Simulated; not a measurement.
# O4Fe2Li2, LDA: a self-consistent calculation at fixed positions

Program: an electronic-structure code (development build), plane waves with its own PAW datasets. The cell is a known structure type with other elements put in, at an estimated volume. It was generated, and needn't be a real material.

## Input

Lengths are in Å, energies in eV and positions fractional. Keys for the starting density, mixing and convergence are left out.

```yaml
crystal:
  lattice:
    - [1.40007618, 2.42499735, 0.0]
    - [-1.40007618, 2.42499735, 0.0]
    - [0.0, -3.23332914, 9.31925404]
  atoms:
    - { symbol: O, position: [0.2268, 0.2268, 0.3402] }
    - { symbol: O, position: [0.2268, 0.2268, 0.8402] }
    - { symbol: O, position: [0.7732, 0.7732, 0.1598] }
    - { symbol: O, position: [0.7732, 0.7732, 0.6598] }
    - { symbol: Fe, position: [0.0, 0.0, 0.0], spin: 4, spin_axis: [1.0, 0.0, 0.0] }
    - { symbol: Fe, position: [0.0, 0.0, 0.5], spin: 4, spin_axis: [-0.5, 0.86602, 0.0] }
    - { symbol: Li, position: [0.5, 0.5, 0.25] }
    - { symbol: Li, position: [0.5, 0.5, 0.75] }
kpoints:
  mp_grid: { grid: [7, 7, 2], shift: [0.0, 0.0, 0.5] }
magnetization:
  noncollinear: true
  spin_orbit: false
scf:
  occupations: { method: fermi_dirac }
hamiltonian:
  pseudopotentials: { kind: paw }
  xc: lda
basis:
  ecutwfc: 420
```

## Result

- Free energy: -11461.9646 eV per cell, -1432.7456 eV per atom (its zero depends on the PAW datasets)
- Energy extrapolated to zero smearing: -11461.8763 eV per cell
- Valence electrons: 62
- k-points at the start of the run: 28
- Spin: spinor wavefunctions
- Total spin moment of the cell: about (3.5, 6.1, 0.0) μB

Electrons near each atom are the smooth valence density's integral over a sphere (radii in Å: O 0.95, Fe 1.40, Li 1.40). The spheres may overlap, only waves up to 11 Å⁻¹ are summed, and the values aren't ionic charges. The spin moments are the program's own, under a smooth weight round each atom that overlaps its neighbours', so an atom can show some of a neighbour's spin and they needn't add up to the total.

| Atom | Electrons | Spin moment (x, y, z), μB |
|---|---|---|
| O 1 | 5.58 | 0.15, 0.26, 0.00 |
| O 2 | 5.58 | 0.15, 0.26, 0.00 |
| O 3 | 5.58 | 0.15, 0.26, 0.00 |
| O 4 | 5.58 | 0.15, 0.26, 0.00 |
| Fe 5 | 15.46 | 1.50, 2.59, 0.00 |
| Fe 6 | 15.46 | 1.50, 2.60, 0.00 |
| Li 7 | 5.93 | 0.05, 0.08, 0.00 |
| Li 8 | 5.93 | 0.05, 0.08, 0.00 |

Long-wave Fourier components of the smooth valence density, as its integral over the cell times exp(-iG·r), in electrons:

| h k l | d, Å | Re | Im |
|---|---|---|---|
| 0 0 2 | 4.660 | 13.2 | 0.00 |
| 0 1 0 | 2.389 | 18.2 | 0.00 |
| 1 0 0 | 2.389 | 18.2 | 0.00 |
| 1 1 -2 | 2.389 | 18.2 | 0.00 |
| 0 0 4 | 2.330 | 13.2 | 0.00 |
| 0 1 -2 | 2.291 | 8.72 | 0.00 |
| 1 0 -2 | 2.291 | 8.72 | 0.00 |
| 1 1 0 | 2.291 | 8.71 | 0.00 |
| 0 1 2 | 1.992 | 29.6 | 0.00 |
| 1 0 2 | 1.992 | 29.6 | 0.00 |
| 1 1 -4 | 1.992 | 29.6 | 0.00 |
| 0 1 -4 | 1.832 | 19.4 | 0.00 |
| 1 0 -4 | 1.832 | 19.4 | 0.00 |
| 1 1 2 | 1.832 | 19.4 | 0.00 |

This state isn't known to be the ground state.
